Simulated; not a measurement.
# CsF6Pb2, r2SCAN: a self-consistent calculation at fixed positions

Program: an electronic-structure code (development build), plane waves with its own PAW datasets. The cell is a crystal's, with a point defect. It was generated, and needn't be a real material.

## Input

Lengths are in Å, energies in eV and positions fractional. Keys for the starting density, mixing and convergence are left out.

```yaml
crystal:
  lattice:
    - [9.903813, -0.208898, -0.102212]
    - [-0.104449, 4.680678, -0.038057]
    - [-0.051106, -0.038057, 4.863356]
  atoms:
    - { symbol: Cs, position: [0.26409, 0.484135, 0.508051] }
    - { symbol: F, position: [0.243736, 0.021269, 0.000415] }
    - { symbol: F, position: [0.74338, 0.976278, 0.008948] }
    - { symbol: F, position: [0.997042, 0.512373, 0.005047] }
    - { symbol: F, position: [0.486954, 0.47277, 0.97927] }
    - { symbol: F, position: [0.991016, 0.993413, 0.499109] }
    - { symbol: F, position: [0.497437, 0.014809, 0.506329] }
    - { symbol: Pb, position: [0.989252, 0.024487, 0.971466] }
    - { symbol: Pb, position: [0.508604, 0.993539, 0.99667] }
kpoints:
  mp_grid: { grid: [2, 4, 4], shift: [0.5, 0.5, 0.5] }
magnetization:
  spin_polarized: false
scf:
  occupations: { method: fermi_dirac }
  lower_state_search: "off"
hamiltonian:
  pseudopotentials: { kind: paw }
  xc: r2scan
total_charge: -2
basis:
  ecutwfc: 500
```

## Result

- Free energy: -34381.9384 eV per cell, -3820.2154 eV per atom (its zero depends on the PAW datasets)
- Energy extrapolated to zero smearing: -34381.8550 eV per cell
- Valence electrons: 81
- k-points at the start of the run: 16
- Spin: not polarised

Electrons near each atom are the smooth valence density's integral over a sphere (radii in Å: Cs 1.40, F 0.96, Pb 1.40). The spheres may overlap, only waves up to 11 Å⁻¹ are summed, and the values aren't ionic charges.

| Atom | Electrons |
|---|---|
| Cs 1 | 6.73 |
| F 2 | 6.70 |
| F 3 | 6.71 |
| F 4 | 6.73 |
| F 5 | 6.74 |
| F 6 | 6.72 |
| F 7 | 6.72 |
| Pb 8 | 11.94 |
| Pb 9 | 11.96 |

Long-wave Fourier components of the smooth valence density, as its integral over the cell times exp(-iG·r), in electrons:

| h k l | d, Å | Re | Im |
|---|---|---|---|
| 1 0 0 | 9.895 | -0.72 | -6.42 |
| 2 0 0 | 4.947 | 28.4 | 2.53 |
| 0 0 1 | 4.862 | 28.4 | 2.82 |
| 0 1 0 | 4.677 | 28.2 | -2.50 |
| 1 0 -1 | 4.401 | -0.23 | 5.37 |
| 1 0 1 | 4.327 | 0.89 | 5.69 |
| 1 -1 0 | 4.302 | 2.54 | 6.30 |
| 1 1 0 | 4.159 | -2.09 | 7.03 |
| 2 0 -1 | 3.505 | 9.11 | -3.71 |
| 2 -1 0 | 3.475 | 8.61 | -0.24 |
| 2 0 1 | 3.431 | 8.02 | 1.50 |
| 0 1 -1 | 3.399 | 8.05 | -1.39 |
| 0 1 1 | 3.343 | 8.69 | 0.05 |
| 2 1 0 | 3.327 | 8.66 | -3.11 |

This state isn't known to be the ground state.
